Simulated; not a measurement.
# Zr2Se2Re2, a composed functional: a self-consistent calculation at fixed positions

Program: an electronic-structure code (development build), plane waves with its own PAW datasets. The cell is a known structure type with other elements put in, at an estimated volume. It was generated, and needn't be a real material.

## Input

Lengths are in Å, energies in eV and positions fractional. Keys for the starting density, mixing and convergence are left out.

```yaml
crystal:
  lattice:
    - [3.690178, 0.0, 0.0]
    - [0.0, 3.690178, 0.0]
    - [0.0, 0.0, 8.235689]
  atoms:
    - { symbol: Zr, position: [0.0, 0.5, 0.263], spin: 0.0 }
    - { symbol: Zr, position: [0.5, 0.0, 0.737], spin: 0.0 }
    - { symbol: Se, position: [0.0, 0.5, 0.62], spin: 0.0 }
    - { symbol: Se, position: [0.5, 0.0, 0.38], spin: 0.0 }
    - { symbol: Re, position: [0.0, 0.0, 0.0], spin: 2.0 }
    - { symbol: Re, position: [0.5, 0.5, 0.0], spin: 2.0 }
kpoints:
  mp_grid: { grid: [3, 3, 1], shift: [0, 0, 0] }
magnetization:
  spin_polarized: true
scf:
  occupations: { method: fermi_dirac }
hamiltonian:
  pseudopotentials: { kind: paw }
  xc:
    exchange: pbe
    correlation: pbe
    exx: { coeff: 0.173, omega: 0.232 }
basis:
  ecutwfc: 420
```

## Result

The hybrid ran on the mesh above. Its free energy and density were then corrected to a 5×5×3 mesh, by adding the change that a PBE run showed between the two meshes.

- Free energy: -41051.8232 eV per cell, -6841.9705 eV per atom (its zero depends on the PAW datasets)
- Valence electrons: 86
- k-points at the start of the run: 3
- Spin: collinear, with every site's spin moment under 0.01 μB

Electrons near each atom are the smooth valence density's integral over a sphere (radii in Å: Zr 1.40, Se 1.40, Re 1.40). The spheres may overlap, only waves up to 11 Å⁻¹ are summed, and the values aren't ionic charges.

| Atom | Electrons |
|---|---|
| Zr 1 | 10.10 |
| Zr 2 | 10.10 |
| Se 3 | 15.19 |
| Se 4 | 15.19 |
| Re 5 | 13.89 |
| Re 6 | 13.89 |

Long-wave Fourier components of the smooth valence density, as its integral over the cell times exp(-iG·r), in electrons:

| h k l | d, Å | Re | Im |
|---|---|---|---|
| 0 0 1 | 8.236 | 3.79 | 0.00 |
| 0 0 2 | 4.118 | 7.37 | 0.00 |
| 0 1 1 | 3.368 | 0.00 | -2.71 |
| 0 1 -1 | 3.368 | 0.00 | 2.71 |
| 1 0 1 | 3.368 | 0.00 | 2.71 |
| 1 0 -1 | 3.368 | 0.00 | -2.71 |
| 0 1 2 | 2.748 | 0.00 | 18.9 |
| 0 1 -2 | 2.748 | 0.00 | -18.9 |
| 1 0 2 | 2.748 | 0.00 | -18.9 |
| 1 0 -2 | 2.748 | 0.00 | 18.9 |
| 0 0 3 | 2.745 | 30.2 | 0.00 |
| 1 1 0 | 2.609 | -15.7 | 0.00 |
| 1 -1 0 | 2.609 | -15.7 | 0.00 |
| 1 1 1 | 2.487 | 27.6 | 0.00 |

This state isn't known to be the ground state.
